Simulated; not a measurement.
# Co2SnTi, PBE: a self-consistent calculation at fixed positions

Program: an electronic-structure code (development build), plane waves with its own PAW datasets. The cell is a known structure type with other elements put in, then strained and with its atoms displaced. It was generated, and needn't be a real material.

## Input

Lengths are in Å, energies in eV and positions fractional. Keys for the starting density, mixing and convergence are left out.

```yaml
crystal:
  lattice:
    - [0.041785, 3.099574, 3.051312]
    - [3.144806, 0.109318, 2.983779]
    - [3.175326, 3.062561, 0.078798]
  atoms:
    - { symbol: Co, position: [0.294518, 0.246044, 0.231236] }
    - { symbol: Co, position: [0.768387, 0.732375, 0.747704] }
    - { symbol: Sn, position: [0.958177, 0.02419, 0.007925] }
    - { symbol: Ti, position: [0.489141, 0.506624, 0.5093] }
kpoints:
  mp_grid: { grid: [5, 5, 5], shift: [0.5, 0.5, 0.5] }
magnetization:
  spin_polarized: false
scf:
  occupations: { method: fermi_dirac }
  lower_state_search: "off"
hamiltonian:
  pseudopotentials: { kind: paw }
  xc: pbe
basis:
  ecutwfc: 420
```

## Result

- Free energy: -18777.0372 eV per cell, -4694.2593 eV per atom (its zero depends on the PAW datasets)
- Energy extrapolated to zero smearing: -18776.9594 eV per cell
- Valence electrons: 60
- k-points at the start of the run: 63
- Spin: not polarised

Electrons near each atom are the smooth valence density's integral over a sphere (radii in Å: Co 1.39, Sn 1.40, Ti 1.40). The spheres may overlap, only waves up to 11 Å⁻¹ are summed, and the values aren't ionic charges.

| Atom | Electrons |
|---|---|
| Co 1 | 16.95 |
| Co 2 | 16.92 |
| Sn 3 | 12.67 |
| Ti 4 | 11.08 |

Long-wave Fourier components of the smooth valence density, as the integral over the cell of the density times exp(-iG·r), in electrons:

| h k l | d, Å | Re | Im |
|---|---|---|---|
| 1 1 1 | 3.606 | 3.10 | 0.71 |
| 1 0 0 | 3.543 | -1.45 | 2.29 |
| 0 0 1 | 3.479 | 2.47 | 0.12 |
| 0 1 0 | 3.435 | -0.23 | -1.12 |
| 0 1 1 | 3.139 | -9.82 | -5.98 |
| 1 0 1 | 3.023 | -9.82 | 5.18 |
| 1 1 0 | 2.975 | -9.52 | 4.36 |
| 1 1 2 | 2.203 | 31.9 | -0.36 |
| 2 1 1 | 2.174 | 30.4 | -3.22 |
| 1 2 1 | 2.162 | 31.2 | -0.81 |
| 1 0 -1 | 2.156 | 30.1 | -2.86 |
| 1 -1 0 | 2.152 | 30.0 | -2.48 |
| 0 1 -1 | 2.071 | 30.0 | -0.43 |
| 1 2 2 | 1.899 | -0.77 | -0.17 |

This state isn't known to be the ground state. Spin polarisation was switched off, and a magnetic state may lie much lower.
